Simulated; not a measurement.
# Bi2V2O8, PBE with spin-orbit coupling: a self-consistent calculation at fixed positions

Program: an electronic-structure code (development build), plane waves with its own PAW datasets. The cell matches entry 9011741 of the Crystallography Open Database, at 1.007 times its volume per atom.

## Input

Lengths are in Å, energies in eV and positions fractional. Keys for the starting density, mixing and convergence are left out.

```yaml
crystal:
  lattice:
    - [-3.660063, 3.660063, 3.29972]
    - [3.660063, -3.660063, 3.29972]
    - [3.660063, 3.660063, -3.29972]
  atoms:
    - { symbol: Bi, position: [0.875, 0.125, 0.75] }
    - { symbol: Bi, position: [0.125, 0.875, 0.25] }
    - { symbol: V, position: [0.625, 0.375, 0.25] }
    - { symbol: V, position: [0.375, 0.625, 0.75] }
    - { symbol: O, position: [0.28, 0.208, 0.072] }
    - { symbol: O, position: [0.208, 0.636, 0.928] }
    - { symbol: O, position: [0.636, 0.208, 0.428] }
    - { symbol: O, position: [0.208, 0.28, 0.572] }
    - { symbol: O, position: [0.72, 0.792, 0.928] }
    - { symbol: O, position: [0.792, 0.72, 0.428] }
    - { symbol: O, position: [0.364, 0.792, 0.572] }
    - { symbol: O, position: [0.792, 0.364, 0.072] }
kpoints:
  mp_grid: { grid: [4, 4, 4], shift: [0.5, 0.5, 0.5] }
magnetization:
  noncollinear: true
  spin_orbit: true
scf:
  occupations: { method: fermi_dirac, width: 0.0347 }
hamiltonian:
  pseudopotentials: { kind: paw_fr }
  xc: pbe
total_charge: 1
basis:
  ecutwfc: 420
```

## Result

- Free energy: -35250.1051 eV per cell, -2937.5088 eV per atom (its zero depends on the PAW datasets)
- Energy extrapolated to zero smearing: -35250.0896 eV per cell
- Valence electrons: 103
- k-points at the start of the run: 11
- Spin: spinor wavefunctions, with every site's spin moment under 0.01 μB

Electrons near each atom are the smooth valence density's integral over a sphere (radii in Å: Bi 1.40, V 1.40, O 0.95). The spheres may overlap, only waves up to 11 Å⁻¹ are summed, and the values aren't ionic charges.

| Atom | Electrons |
|---|---|
| Bi 1 | 12.39 |
| Bi 2 | 12.39 |
| V 3 | 14.79 |
| V 4 | 14.79 |
| O 5 | 5.66 |
| O 6 | 5.66 |
| O 7 | 5.66 |
| O 8 | 5.66 |
| O 9 | 5.66 |
| O 10 | 5.66 |
| O 11 | 5.66 |
| O 12 | 5.66 |

Long-wave Fourier components of the smooth valence density, as its integral over the cell times exp(-iG·r), in electrons:

| h k l | d, Å | Re | Im |
|---|---|---|---|
| 0 1 0 | 4.902 | -2.58 | 0.00 |
| 0 1 -1 | 4.902 | 2.58 | 0.00 |
| 1 0 0 | 4.902 | -2.58 | 0.00 |
| 1 0 -1 | 4.902 | -2.58 | 0.00 |
| 1 -1 1 | 3.660 | -44.4 | 0.00 |
| 1 -1 -1 | 3.660 | 44.4 | 0.00 |
| 0 1 1 | 2.933 | -10.8 | 0.00 |
| 0 1 -2 | 2.933 | 10.8 | 0.00 |
| 1 0 1 | 2.933 | 10.8 | 0.00 |
| 1 0 -2 | 2.933 | 10.8 | 0.00 |
| 1 -2 0 | 2.933 | 10.8 | 0.00 |
| 1 -2 1 | 2.933 | 10.8 | 0.00 |
| 2 -1 0 | 2.933 | 10.8 | 0.00 |
| 2 -1 -1 | 2.933 | -10.8 | 0.00 |

This state isn't known to be the ground state.
